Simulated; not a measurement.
# W3B6, r2SCAN: a self-consistent calculation at fixed positions

Program: an electronic-structure code (development build), plane waves with its own PAW datasets. The cell is a slab in vacuum. It was generated, and needn't be a real material.

## Input

Lengths are in Å, energies in eV and positions fractional. Keys for the starting density, mixing and convergence are left out.

```yaml
crystal:
  lattice:
    - [3.024357, 0.0, 0.0]
    - [0.023313, 3.031389, 0.0]
    - [0.0, 0.0, 23.72919922]
  atoms:
    - { symbol: W, position: [0.006377, 0.945865, 0.35820846] }
    - { symbol: W, position: [0.480052, 0.025683, 0.46428753] }
    - { symbol: W, position: [0.03437, 0.995298, 0.57282572] }
    - { symbol: B, position: [0.449982, 0.431328, 0.40177906] }
    - { symbol: B, position: [0.001299, 0.510075, 0.50295613] }
    - { symbol: B, position: [0.413706, 0.472462, 0.60532617] }
    - { symbol: B, position: [0.908986, 0.573294, 0.43423438] }
    - { symbol: B, position: [0.427028, 0.442839, 0.54485304] }
    - { symbol: B, position: [0.949041, 0.594558, 0.64179154] }
kpoints:
  mp_grid: { grid: [6, 6, 1], shift: [0.0, 0.0, 0.0] }
magnetization:
  spin_polarized: false
scf:
  occupations: { method: fermi_dirac }
  lower_state_search: "off"
hamiltonian:
  pseudopotentials: { kind: paw }
  xc: r2scan
efield:
  axis: 3
  dipole_correction: true
basis:
  ecutwfc: 500
```

## Result

- Free energy: -32122.5043 eV per cell, -3569.1671 eV per atom (its zero depends on the PAW datasets)
- Energy extrapolated to zero smearing: -32122.4271 eV per cell
- Valence electrons: 60
- k-points at the start of the run: 20
- Spin: not polarised

Electrons near each atom are the smooth valence density's integral over a sphere (radii in Å: W 1.40, B 1.15). The spheres may overlap, only waves up to 11 Å⁻¹ are summed, and the values aren't ionic charges.

| Atom | Electrons |
|---|---|
| W 1 | 12.51 |
| W 2 | 13.51 |
| W 3 | 13.67 |
| B 4 | 3.82 |
| B 5 | 3.84 |
| B 6 | 4.08 |
| B 7 | 4.05 |
| B 8 | 4.33 |
| B 9 | 2.94 |

Long-wave Fourier components of the smooth valence density, as its integral over the cell times exp(-iG·r), in electrons:

| h k l | d, Å | Re | Im |
|---|---|---|---|
| 0 0 1 | 23.729 | -49.7 | -5.62 |
| 0 0 2 | 11.865 | 25.6 | 5.86 |
| 0 0 3 | 7.910 | -2.19 | -0.50 |
| 0 0 4 | 5.932 | -9.43 | -5.49 |
| 0 0 5 | 4.746 | 8.68 | 6.53 |
| 0 0 6 | 3.955 | -2.88 | -1.15 |
| 0 0 7 | 3.390 | -0.23 | -7.26 |
| 0 1 0 | 3.031 | 13.8 | 1.54 |
| 1 0 0 | 3.024 | 7.07 | -3.65 |
| 0 1 1 | 3.007 | -10.2 | -4.95 |
| 0 1 -1 | 3.007 | -12.5 | 3.91 |
| 1 0 1 | 3.000 | -3.17 | 2.66 |
| 1 0 -1 | 3.000 | -4.56 | 3.86 |
| 0 0 8 | 2.966 | -1.83 | 13.4 |

This state isn't known to be the ground state.
